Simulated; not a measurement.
# Li2NaF8Hf, PBE: a self-consistent calculation at fixed positions

Program: an electronic-structure code (development build), plane waves with its own PAW datasets. The cell is a known structure type with other elements put in, then strained and with its atoms displaced. It was generated, and needn't be a real material.

## Input

Lengths are in Å, energies in eV and positions fractional. Keys for the starting density, mixing and convergence are left out.

```yaml
crystal:
  lattice:
    - [0.092254, 5.009032, -0.030177]
    - [4.88315, 0.092254, -0.022746]
    - [2.511143, 2.581743, -4.998332]
  atoms:
    - { symbol: Li, position: [0.507082, 0.508481, 0.998098] }
    - { symbol: Na, position: [0.005009, 0.996609, 0.00649] }
    - { symbol: F, position: [0.55773, 0.696318, 0.17687] }
    - { symbol: F, position: [0.309626, 0.738619, 0.811405] }
    - { symbol: F, position: [0.271973, 0.125466, 0.167488] }
    - { symbol: F, position: [0.875131, 0.447331, 0.821526] }
    - { symbol: F, position: [0.012725, 0.610725, 0.364644] }
    - { symbol: F, position: [0.388004, 0.376093, 0.645584] }
    - { symbol: F, position: [0.635787, 0.038826, 0.357264] }
    - { symbol: F, position: [0.966915, 0.986653, 0.646923] }
    - { symbol: Hf, position: [0.243511, 0.73424, 0.509822] }
    - { symbol: Li, position: [0.739534, 0.246573, 0.506223] }
kpoints:
  mp_grid: { grid: [4, 4, 4], shift: [0.5, 0.5, 0.5] }
magnetization:
  spin_polarized: false
scf:
  occupations: { method: fermi_dirac }
  lower_state_search: "off"
hamiltonian:
  pseudopotentials: { kind: paw }
  xc: pbe
basis:
  ecutwfc: 420
```

## Result

- Free energy: -24096.5475 eV per cell, -2008.0456 eV per atom (its zero depends on the PAW datasets)
- Energy extrapolated to zero smearing: -24096.4221 eV per cell
- Valence electrons: 97
- k-points at the start of the run: 32
- Spin: not polarised

Electrons near each atom are the smooth valence density's integral over a sphere (radii in Å: Li 1.40, Na 1.40, F 0.96, Hf 1.40). The spheres may overlap, only waves up to 11 Å⁻¹ are summed, and the values aren't ionic charges.

| Atom | Electrons |
|---|---|
| Li 1 | 4.51 |
| Na 2 | 8.64 |
| F 3 | 6.74 |
| F 4 | 6.75 |
| F 5 | 6.70 |
| F 6 | 6.77 |
| F 7 | 6.77 |
| F 8 | 6.84 |
| F 9 | 6.71 |
| F 10 | 6.77 |
| Hf 11 | 25.04 |
| Li 12 | 4.10 |

Long-wave Fourier components of the smooth valence density, as its integral over the cell times exp(-iG·r), in electrons:

| h k l | d, Å | Re | Im |
|---|---|---|---|
| 0 0 1 | 4.971 | -18.7 | 1.91 |
| 1 0 1 | 4.493 | 5.05 | 22.5 |
| 1 0 0 | 4.450 | 4.97 | -22.8 |
| 0 1 1 | 4.397 | 5.40 | -23.6 |
| 0 1 0 | 4.366 | 2.35 | 23.1 |
| 1 1 1 | 3.562 | -13.3 | -2.78 |
| 1 -1 0 | 3.431 | -12.8 | 0.68 |
| 1 1 2 | 2.916 | 23.0 | -0.81 |
| 1 1 0 | 2.875 | 24.6 | 2.69 |
| 1 -1 1 | 2.826 | 24.9 | -2.55 |
| 1 -1 -1 | 2.821 | 25.4 | -0.81 |
| 1 0 2 | 2.779 | -2.80 | -5.97 |
| 0 1 2 | 2.753 | -0.41 | 4.72 |
| 1 0 -1 | 2.748 | -3.37 | 5.66 |

This state isn't known to be the ground state.
